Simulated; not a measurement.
# Cd2O8C4, PBE: a self-consistent calculation at fixed positions

Program: an electronic-structure code (development build), plane waves with its own PAW datasets. The cell is strained, with displaced atoms. It was generated, and needn't be a real material.

## Input

Lengths are in Å, energies in eV and positions fractional. Keys for the starting density, mixing and convergence are left out.

```yaml
crystal:
  lattice:
    - [5.834177, -0.055677, 0.073406]
    - [-0.050191, 5.096303, 0.003867]
    - [-2.295169, 0.026471, 5.289068]
  atoms:
    - { symbol: Cd, position: [0.004222, 0.980033, 0.017338] }
    - { symbol: Cd, position: [0.479486, 0.496507, 0.50565] }
    - { symbol: O, position: [0.886527, 0.232758, 0.268113] }
    - { symbol: O, position: [0.620117, 0.733234, 0.238269] }
    - { symbol: O, position: [0.130085, 0.767483, 0.739933] }
    - { symbol: O, position: [0.37569, 0.276488, 0.769452] }
    - { symbol: O, position: [0.827756, 0.205869, 0.605207] }
    - { symbol: O, position: [0.684077, 0.69491, 0.88842] }
    - { symbol: O, position: [0.181007, 0.786299, 0.386476] }
    - { symbol: O, position: [0.337851, 0.323508, 0.114539] }
    - { symbol: C, position: [0.915792, 0.126182, 0.464899] }
    - { symbol: C, position: [0.596256, 0.621222, 0.045364] }
    - { symbol: C, position: [0.072065, 0.896337, 0.521929] }
    - { symbol: C, position: [0.412642, 0.378995, 0.968795] }
kpoints:
  mp_grid: { grid: [4, 4, 4], shift: [0.0, 0.5, 0.0] }
magnetization:
  spin_polarized: false
scf:
  occupations: { method: fermi_dirac }
  lower_state_search: "off"
hamiltonian:
  pseudopotentials: { kind: paw }
  xc: pbe
basis:
  ecutwfc: 420
```

## Result

- Free energy: -22046.2419 eV per cell, -1574.7316 eV per atom (its zero depends on the PAW datasets)
- Energy extrapolated to zero smearing: -22046.2419 eV per cell
- Valence electrons: 104
- k-points at the start of the run: 32
- Spin: not polarised

Electrons near each atom are the smooth valence density's integral over a sphere (radii in Å: Cd 1.40, O 0.95, C 1.06). The spheres may overlap, only waves up to 11 Å⁻¹ are summed, and the values aren't ionic charges.

| Atom | Electrons |
|---|---|
| Cd 1 | 18.69 |
| Cd 2 | 18.73 |
| O 3 | 6.06 |
| O 4 | 6.03 |
| O 5 | 5.83 |
| O 6 | 6.08 |
| O 7 | 6.07 |
| O 8 | 6.00 |
| O 9 | 5.91 |
| O 10 | 6.23 |
| C 11 | 6.28 |
| C 12 | 5.83 |
| C 13 | 5.19 |
| C 14 | 6.53 |

Long-wave Fourier components of the smooth valence density, as its integral over the cell times exp(-iG·r), in electrons:

| h k l | d, Å | Re | Im |
|---|---|---|---|
| 1 0 0 | 5.381 | 0.21 | -2.58 |
| 0 0 1 | 5.317 | -0.19 | -2.03 |
| 0 1 0 | 5.096 | -1.85 | 1.78 |
| 1 0 -1 | 4.828 | 10.2 | 3.67 |
| 1 -1 0 | 3.732 | 41.2 | 0.32 |
| 0 1 1 | 3.683 | 18.0 | 0.85 |
| 0 1 -1 | 3.676 | 16.9 | 4.69 |
| 1 1 0 | 3.668 | 41.2 | 3.98 |
| 1 -1 -1 | 3.535 | 7.24 | -3.81 |
| 1 1 -1 | 3.475 | -7.46 | 1.96 |
| 1 0 1 | 3.212 | 15.7 | -0.54 |
| 2 0 -1 | 2.893 | 0.36 | -1.68 |
| 1 0 -2 | 2.863 | 0.02 | 0.02 |
| 1 -1 1 | 2.728 | 22.9 | -5.20 |

This state isn't known to be the ground state.
